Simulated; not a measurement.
# Mg4O4H4F4, PBE: a self-consistent calculation at fixed positions

Program: an electronic-structure code (development build), plane waves with its own PAW datasets. The cell matches entry 9015333 of the Crystallography Open Database, at 0.983 times its volume per atom.

## Input

Lengths are in Å, energies in eV and positions fractional. Keys for the starting density, mixing and convergence are left out.

```yaml
crystal:
  lattice:
    - [10.07269718, 0.0, 0.0]
    - [0.0, 3.05495094, 0.0]
    - [0.0, 0.0, 4.64959496]
  atoms:
    - { symbol: Mg, position: [0.1322, 0.75, 0.5109] }
    - { symbol: Mg, position: [0.3678, 0.25, 0.0109] }
    - { symbol: Mg, position: [0.6322, 0.75, 0.9891] }
    - { symbol: Mg, position: [0.8678, 0.25, 0.4891] }
    - { symbol: O, position: [0.4517, 0.75, 0.7816] }
    - { symbol: O, position: [0.0483, 0.25, 0.2816] }
    - { symbol: O, position: [0.9517, 0.75, 0.7184] }
    - { symbol: O, position: [0.5483, 0.25, 0.2184] }
    - { symbol: H, position: [0.9247, 0.75, 0.916] }
    - { symbol: H, position: [0.5753, 0.25, 0.416] }
    - { symbol: H, position: [0.4247, 0.75, 0.584] }
    - { symbol: H, position: [0.0753, 0.25, 0.084] }
    - { symbol: F, position: [0.2047, 0.25, 0.7473] }
    - { symbol: F, position: [0.2953, 0.75, 0.2473] }
    - { symbol: F, position: [0.7047, 0.25, 0.7527] }
    - { symbol: F, position: [0.7953, 0.75, 0.2527] }
kpoints:
  mp_grid: { grid: [2, 6, 4], shift: [0.5, 0.5, 0.5] }
magnetization:
  spin_polarized: false
scf:
  occupations: { method: fermi_dirac }
hamiltonian:
  pseudopotentials: { kind: paw }
  xc: pbe
basis:
  ecutwfc: 420
```

## Result

- Free energy: -13279.3389 eV per cell, -829.9587 eV per atom (its zero depends on the PAW datasets)
- Energy extrapolated to zero smearing: -13279.3389 eV per cell
- Valence electrons: 96
- k-points at the start of the run: 6
- Spin: not polarised

Electrons near each atom are the smooth valence density's integral over a sphere (radii in Å: Mg 1.40, O 0.95, H 0.66, F 0.96). The spheres may overlap, only waves up to 11 Å⁻¹ are summed, and the values aren't ionic charges.

| Atom | Electrons |
|---|---|
| Mg 1 | 9.78 |
| Mg 2 | 9.78 |
| Mg 3 | 9.78 |
| Mg 4 | 9.78 |
| O 5 | 5.95 |
| O 6 | 5.95 |
| O 7 | 5.95 |
| O 8 | 5.95 |
| H 9 | 1.08 |
| H 10 | 1.08 |
| H 11 | 1.08 |
| H 12 | 1.08 |
| F 13 | 6.77 |
| F 14 | 6.77 |
| F 15 | 6.77 |
| F 16 | 6.77 |

Long-wave Fourier components of the smooth valence density, as its integral over the cell times exp(-iG·r), in electrons:

| h k l | d, Å | Re | Im |
|---|---|---|---|
| 2 0 0 | 5.036 | -4.78 | 0.00 |
| 1 0 1 | 4.221 | -23.8 | 0.00 |
| 1 0 -1 | 4.221 | -23.8 | 0.00 |
| 2 0 1 | 3.416 | 2.58 | 0.00 |
| 2 0 -1 | 3.416 | -2.58 | 0.00 |
| 3 0 1 | 2.722 | 20.1 | 0.00 |
| 3 0 -1 | 2.722 | 20.1 | 0.00 |
| 2 1 0 | 2.612 | 4.79 | 0.00 |
| 2 -1 0 | 2.612 | -4.79 | 0.00 |
| 0 1 1 | 2.553 | 1.44 | 0.00 |
| 0 1 -1 | 2.553 | -1.44 | 0.00 |
| 4 0 0 | 2.518 | -12.5 | 0.00 |
| 1 1 1 | 2.475 | -18.5 | 0.00 |
| 1 1 -1 | 2.475 | -18.5 | 0.00 |

This state isn't known to be the ground state.
